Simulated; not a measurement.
# Ru2In4, a composed functional: a self-consistent calculation at fixed positions

Program: an electronic-structure code (development build), plane waves with its own PAW datasets. The cell is a known structure type with other elements put in, at an estimated volume. It was generated, and needn't be a real material.

## Input

Lengths are in Å, energies in eV and positions fractional. Keys for the starting density, mixing and convergence are left out.

```yaml
crystal:
  lattice:
    - [5.87915803, 0.0, 0.0]
    - [0.0, 6.59328336, 0.0]
    - [0.0, 0.0, 3.1404117]
  atoms:
    - { symbol: Ru, position: [0.0, 0.0, 0.0] }
    - { symbol: Ru, position: [0.5, 0.5, 0.5] }
    - { symbol: In, position: [0.1812, 0.359, 0.0] }
    - { symbol: In, position: [0.8188, 0.641, 0.0] }
    - { symbol: In, position: [0.6812, 0.141, 0.5] }
    - { symbol: In, position: [0.3188, 0.859, 0.5] }
kpoints:
  mp_grid: { grid: [3, 3, 6], shift: [0.5, 0.5, 0.5] }
magnetization:
  spin_polarized: false
scf:
  occupations: { method: fermi_dirac, width: 0.011 }
  lower_state_search: "off"
hamiltonian:
  pseudopotentials: { kind: paw }
  xc:
    exchange: { pbe: { weight: 1.0, kappa: 1.176, mu: 0.1132 } }
    correlation: lda
basis:
  ecutwfc: 420
```

## Result

- Free energy: -33955.3558 eV per cell, -5659.2260 eV per atom (its zero depends on the PAW datasets)
- Energy extrapolated to zero smearing: -33955.3552 eV per cell
- Valence electrons: 84
- k-points at the start of the run: 12
- Spin: not polarised

Electrons near each atom are the smooth valence density's integral over a sphere (radii in Å: Ru 1.40, In 1.40). The spheres may overlap, only waves up to 11 Å⁻¹ are summed, and the values aren't ionic charges.

| Atom | Electrons |
|---|---|
| Ru 1 | 15.36 |
| Ru 2 | 15.36 |
| In 3 | 11.68 |
| In 4 | 11.68 |
| In 5 | 11.68 |
| In 6 | 11.68 |

Long-wave Fourier components of the smooth valence density, as its integral over the cell times exp(-iG·r), in electrons:

| h k l | d, Å | Re | Im |
|---|---|---|---|
| 1 1 0 | 4.388 | 14.9 | 0.00 |
| 1 -1 0 | 4.388 | 14.9 | 0.00 |
| 0 2 0 | 3.297 | 14.5 | 0.00 |
| 2 0 0 | 2.940 | -0.20 | 0.00 |
| 1 2 0 | 2.875 | 25.8 | 0.00 |
| 1 -2 0 | 2.875 | -25.8 | 0.00 |
| 0 1 1 | 2.835 | 0.26 | 0.00 |
| 0 1 -1 | 2.835 | 0.26 | 0.00 |
| 1 0 1 | 2.770 | 29.8 | 0.00 |
| 1 0 -1 | 2.770 | 29.8 | 0.00 |
| 2 1 0 | 2.685 | -16.1 | 0.00 |
| 2 -1 0 | 2.685 | 16.1 | 0.00 |
| 1 1 1 | 2.554 | -18.1 | 0.00 |
| 1 1 -1 | 2.554 | -18.1 | 0.00 |

This state isn't known to be the ground state.
